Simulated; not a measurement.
# Ga2, PBE: a self-consistent calculation at fixed positions

Program: an electronic-structure code (development build), plane waves with its own PAW datasets. The system is an isolated atom, molecule or cluster in a periodic box.

## Input

Lengths are in Å, energies in eV and positions fractional. Keys for the starting density, mixing and convergence are left out.

```yaml
crystal:
  lattice:
    - [11.613106, 0.0, 0.0]
    - [0.0, 8.220857, 0.0]
    - [0.0, 0.0, 8.127347]
  atoms:
    - { symbol: Ga, position: [0.096318, 0.601092, 0.787145] }
    - { symbol: Ga, position: [0.80808, 0.622791, 0.746339] }
kpoints:
  mp_grid: { grid: [1, 1, 1], shift: [0.0, 0.0, 0.0] }
magnetization:
  spin_polarized: false
scf:
  occupations: { method: fermi_dirac }
  lower_state_search: "off"
hamiltonian:
  pseudopotentials: { kind: paw }
  xc: pbe
basis:
  ecutwfc: 420
```

## Result

- Free energy: -7561.9485 eV per cell, -3780.9743 eV per atom (its zero depends on the PAW datasets)
- Energy extrapolated to zero smearing: -7561.8176 eV per cell
- Valence electrons: 26
- k-points at the start of the run: 1
- Spin: not polarised

Electrons near each atom are the smooth valence density's integral over a sphere (radii in Å: Ga 1.40). The spheres may overlap, only waves up to 11 Å⁻¹ are summed, and the values aren't ionic charges.

| Atom | Electrons |
|---|---|
| Ga 1 | 11.50 |
| Ga 2 | 11.50 |

Long-wave Fourier components of the smooth valence density, as its integral over the cell times exp(-iG·r), in electrons:

| h k l | d, Å | Re | Im |
|---|---|---|---|
| 1 0 0 | 11.613 | 14.7 | 4.55 |
| 0 1 0 | 8.221 | -18.6 | 15.8 |
| 0 0 1 | 8.127 | 2.54 | 24.1 |
| 1 1 0 | 6.710 | -14.5 | 6.19 |
| 1 -1 0 | 6.710 | -7.11 | -11.2 |
| 1 0 1 | 6.659 | -2.33 | 11.8 |
| 1 0 -1 | 6.659 | 6.63 | -15.4 |
| 2 0 0 | 5.807 | -4.42 | -3.03 |
| 0 1 1 | 5.780 | -16.7 | -15.9 |
| 0 1 -1 | 5.780 | 12.8 | 18.7 |
| 1 1 1 | 5.174 | -6.19 | -11.1 |
| 1 1 -1 | 5.174 | 4.99 | 16.3 |
| 1 -1 1 | 5.174 | 7.89 | -6.28 |
| 1 -1 -1 | 5.174 | -13.3 | 6.62 |

This state isn't known to be the ground state.
